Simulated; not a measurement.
# O6Se2Rb6N2, r2SCAN: a self-consistent calculation at fixed positions

Program: an electronic-structure code (development build), plane waves with its own PAW datasets. The cell is a known structure type with other elements put in, at an estimated volume. It was generated, and needn't be a real material.

## Input

Lengths are in Å, energies in eV and positions fractional. Keys for the starting density, mixing and convergence are left out.

```yaml
crystal:
  lattice:
    - [4.980967, 2.875764, 4.462586]
    - [-4.980967, 2.875764, 4.462586]
    - [0.0, -5.751528, 4.462586]
  atoms:
    - { symbol: O, position: [0.1848, 0.1373, 0.8483] }
    - { symbol: O, position: [0.8483, 0.1848, 0.1373] }
    - { symbol: O, position: [0.1373, 0.8483, 0.1848] }
    - { symbol: O, position: [0.3483, 0.6373, 0.6848] }
    - { symbol: O, position: [0.6373, 0.6848, 0.3483] }
    - { symbol: O, position: [0.6848, 0.3483, 0.6373] }
    - { symbol: Se, position: [0.0, 0.0, 0.0] }
    - { symbol: Se, position: [0.5, 0.5, 0.5] }
    - { symbol: Rb, position: [0.9859, 0.8343, 0.5198] }
    - { symbol: Rb, position: [0.5198, 0.9859, 0.8343] }
    - { symbol: Rb, position: [0.8343, 0.5198, 0.9859] }
    - { symbol: Rb, position: [0.0198, 0.3343, 0.4859] }
    - { symbol: Rb, position: [0.3343, 0.4859, 0.0198] }
    - { symbol: Rb, position: [0.4859, 0.0198, 0.3343] }
    - { symbol: "N", position: [0.8523, 0.8523, 0.8523] }
    - { symbol: "N", position: [0.3523, 0.3523, 0.3523] }
kpoints:
  mp_grid: { grid: [3, 3, 3], shift: [0.0, 0.0, 0.0] }
magnetization:
  spin_polarized: false
scf:
  occupations: { method: fermi_dirac, width: 0.0302 }
  lower_state_search: "off"
hamiltonian:
  pseudopotentials: { kind: paw }
  xc: r2scan
basis:
  ecutwfc: 500
```

## Result

- Free energy: -34798.1882 eV per cell, -2174.8868 eV per atom (its zero depends on the PAW datasets)
- Energy extrapolated to zero smearing: -34798.1882 eV per cell
- Valence electrons: 132
- k-points at the start of the run: 6
- Spin: not polarised

Electrons near each atom are the smooth valence density's integral over a sphere (radii in Å: O 0.95, Se 1.40, Rb 1.40, N 1.02). The spheres may overlap, only waves up to 11 Å⁻¹ are summed, and the values aren't ionic charges.

| Atom | Electrons |
|---|---|
| O 1 | 5.51 |
| O 2 | 5.51 |
| O 3 | 5.51 |
| O 4 | 5.51 |
| O 5 | 5.51 |
| O 6 | 5.51 |
| Se 7 | 15.23 |
| Se 8 | 15.23 |
| Rb 9 | 7.51 |
| Rb 10 | 7.51 |
| Rb 11 | 7.51 |
| Rb 12 | 7.51 |
| Rb 13 | 7.51 |
| Rb 14 | 7.51 |
| N 15 | 4.64 |
| N 16 | 4.64 |

Long-wave Fourier components of the smooth valence density, as its integral over the cell times exp(-iG·r), in electrons:

| h k l | d, Å | Re | Im |
|---|---|---|---|
| 0 1 1 | 5.289 | 26.1 | -0.46 |
| 1 0 1 | 5.289 | 26.1 | -0.46 |
| 1 1 0 | 5.289 | 26.1 | -0.46 |
| 0 1 -1 | 4.981 | 27.7 | 0.00 |
| 1 0 -1 | 4.981 | 27.7 | 0.00 |
| 1 -1 0 | 4.981 | 27.7 | 0.00 |
| 2 0 0 | 3.626 | 24.4 | 8.31 |
| 0 0 2 | 3.626 | 24.4 | 8.31 |
| 0 2 0 | 3.626 | 24.4 | 8.31 |
| 2 0 1 | 3.324 | -15.6 | 5.82 |
| 0 1 2 | 3.324 | -15.6 | 5.82 |
| 0 2 1 | 3.324 | 15.6 | -5.82 |
| 1 0 2 | 3.324 | 15.6 | -5.82 |
| 1 2 0 | 3.324 | -15.6 | 5.82 |

This state isn't known to be the ground state.
